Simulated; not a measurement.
# Ni4Sb4Co4, a composed functional: a self-consistent calculation at fixed positions

Program: an electronic-structure code (development build), plane waves with its own PAW datasets. The cell is a known structure type with other elements put in, at an estimated volume. It was generated, and needn't be a real material.

## Input

Lengths are in Å, energies in eV and positions fractional. Keys for the starting density, mixing and convergence are left out.

```yaml
crystal:
  lattice:
    - [6.256712, 0.0, 0.0]
    - [0.0, 6.256712, 0.0]
    - [0.0, 0.0, 6.256712]
  atoms:
    - { symbol: Ni, position: [0.0, 0.0, 0.0] }
    - { symbol: Ni, position: [0.5, 0.0, 0.5] }
    - { symbol: Ni, position: [0.5, 0.5, 0.0] }
    - { symbol: Ni, position: [0.0, 0.5, 0.5] }
    - { symbol: Sb, position: [0.374, 0.374, 0.374] }
    - { symbol: Sb, position: [0.126, 0.626, 0.874] }
    - { symbol: Sb, position: [0.874, 0.126, 0.626] }
    - { symbol: Sb, position: [0.626, 0.874, 0.126] }
    - { symbol: Co, position: [0.62, 0.62, 0.62] }
    - { symbol: Co, position: [0.88, 0.38, 0.12] }
    - { symbol: Co, position: [0.12, 0.88, 0.38] }
    - { symbol: Co, position: [0.38, 0.12, 0.88] }
kpoints:
  mp_grid: { grid: [3, 3, 3], shift: [0.5, 0.5, 0.5] }
magnetization:
  spin_polarized: false
scf:
  occupations: { method: fermi_dirac }
  lower_state_search: "off"
hamiltonian:
  pseudopotentials: { kind: paw }
  xc: { exchange: { b88: 0.33, rpbe: 0.67 }, correlation: lyp }
basis:
  ecutwfc: 420
```

## Result

- Free energy: -69880.6849 eV per cell, -5823.3904 eV per atom (its zero depends on the PAW datasets)
- Energy extrapolated to zero smearing: -69880.2805 eV per cell
- Valence electrons: 200
- k-points at the start of the run: 4
- Spin: not polarised

Electrons near each atom are the smooth valence density's integral over a sphere (radii in Å: Ni 1.38, Sb 1.40, Co 1.39). The spheres may overlap, only waves up to 11 Å⁻¹ are summed, and the values aren't ionic charges.

| Atom | Electrons |
|---|---|
| Ni 1 | 17.57 |
| Ni 2 | 17.57 |
| Ni 3 | 17.57 |
| Ni 4 | 17.57 |
| Sb 5 | 13.08 |
| Sb 6 | 13.08 |
| Sb 7 | 13.08 |
| Sb 8 | 13.08 |
| Co 9 | 16.18 |
| Co 10 | 16.18 |
| Co 11 | 16.18 |
| Co 12 | 16.18 |

Long-wave Fourier components of the smooth valence density, as its integral over the cell times exp(-iG·r), in electrons:

| h k l | d, Å | Re | Im |
|---|---|---|---|
| 0 1 1 | 4.424 | 0.00 | -6.39 |
| 0 1 -1 | 4.424 | 0.00 | -6.39 |
| 1 0 1 | 4.424 | 0.00 | -6.39 |
| 1 0 -1 | 4.424 | 0.00 | 6.39 |
| 1 1 0 | 4.424 | 0.00 | -6.39 |
| 1 -1 0 | 4.424 | 0.00 | -6.39 |
| 1 1 1 | 3.612 | 23.6 | -2.86 |
| 1 1 -1 | 3.612 | 23.6 | 2.86 |
| 1 -1 1 | 3.612 | 23.6 | 2.86 |
| 1 -1 -1 | 3.612 | 23.6 | -2.86 |
| 0 0 2 | 3.128 | 58.6 | 0.00 |
| 0 2 0 | 3.128 | 58.6 | 0.00 |
| 2 0 0 | 3.128 | 58.6 | 0.00 |
| 0 1 2 | 2.798 | 0.00 | 12.0 |

This state isn't known to be the ground state.
